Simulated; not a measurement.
# Si2P, r2SCAN: a self-consistent calculation at fixed positions

Program: an electronic-structure code (development build), plane waves with its own PAW datasets. The cell is a known structure type with other elements put in, at an estimated volume, with no exact symmetry. It was generated, and needn't be a real material.

## Input

Lengths are in Å, energies in eV and positions fractional. Keys for the starting density, mixing and convergence are left out.

```yaml
crystal:
  lattice:
    - [-0.01718936, 3.31942383, 0.0105542]
    - [3.19922524, -0.01710171, 0.01553007]
    - [1.57196023, 1.63827458, -4.01237617]
  atoms:
    - { symbol: Si, position: [0.357348, 0.339595, 0.325385] }
    - { symbol: Si, position: [0.670793, 0.655539, 0.664788] }
    - { symbol: P, position: [0.026171, 0.032905, 0.958895] }
kpoints:
  mp_grid: { grid: [6, 6, 5], shift: [0.0, 0.0, 0.0] }
magnetization:
  spin_polarized: false
scf:
  occupations: { method: tetrahedron }
  lower_state_search: "off"
hamiltonian:
  pseudopotentials: { kind: paw }
  xc: r2scan
basis:
  ecutwfc: 500
```

## Result

- Free energy: -2035.1116 eV per cell, -678.3705 eV per atom (its zero depends on the PAW datasets)
- Valence electrons: 13
- k-points at the start of the run: 92
- Spin: not polarised

Electrons near each atom are the smooth valence density's integral over a sphere (radii in Å: Si 1.40, P 1.39). The spheres may overlap, only waves up to 11 Å⁻¹ are summed, and the values aren't ionic charges.

| Atom | Electrons |
|---|---|
| Si 1 | 3.34 |
| Si 2 | 3.42 |
| P 3 | 4.66 |

Long-wave Fourier components of the smooth valence density, as its integral over the cell times exp(-iG·r), in electrons:

| h k l | d, Å | Re | Im |
|---|---|---|---|
| 0 0 1 | 4.025 | 0.84 | 0.66 |
| 1 0 0 | 3.076 | 0.61 | -0.20 |
| 1 0 1 | 3.062 | 0.84 | 0.23 |
| 0 1 0 | 2.983 | 0.58 | -0.38 |
| 0 1 1 | 2.963 | 0.79 | 0.04 |
| 1 -1 0 | 2.316 | 1.34 | -0.03 |
| 1 1 1 | 2.291 | 1.24 | -0.10 |
| 1 0 -1 | 2.093 | 0.52 | -0.20 |
| 1 0 2 | 2.080 | 0.47 | 0.14 |
| 0 1 -1 | 2.066 | 0.42 | -0.18 |
| 0 1 2 | 2.046 | 0.38 | 0.12 |
| 0 0 2 | 2.013 | 0.31 | 0.17 |
| 1 -1 1 | 2.009 | 0.30 | 0.10 |
| 1 -1 -1 | 2.005 | 0.30 | -0.08 |

This state isn't known to be the ground state.
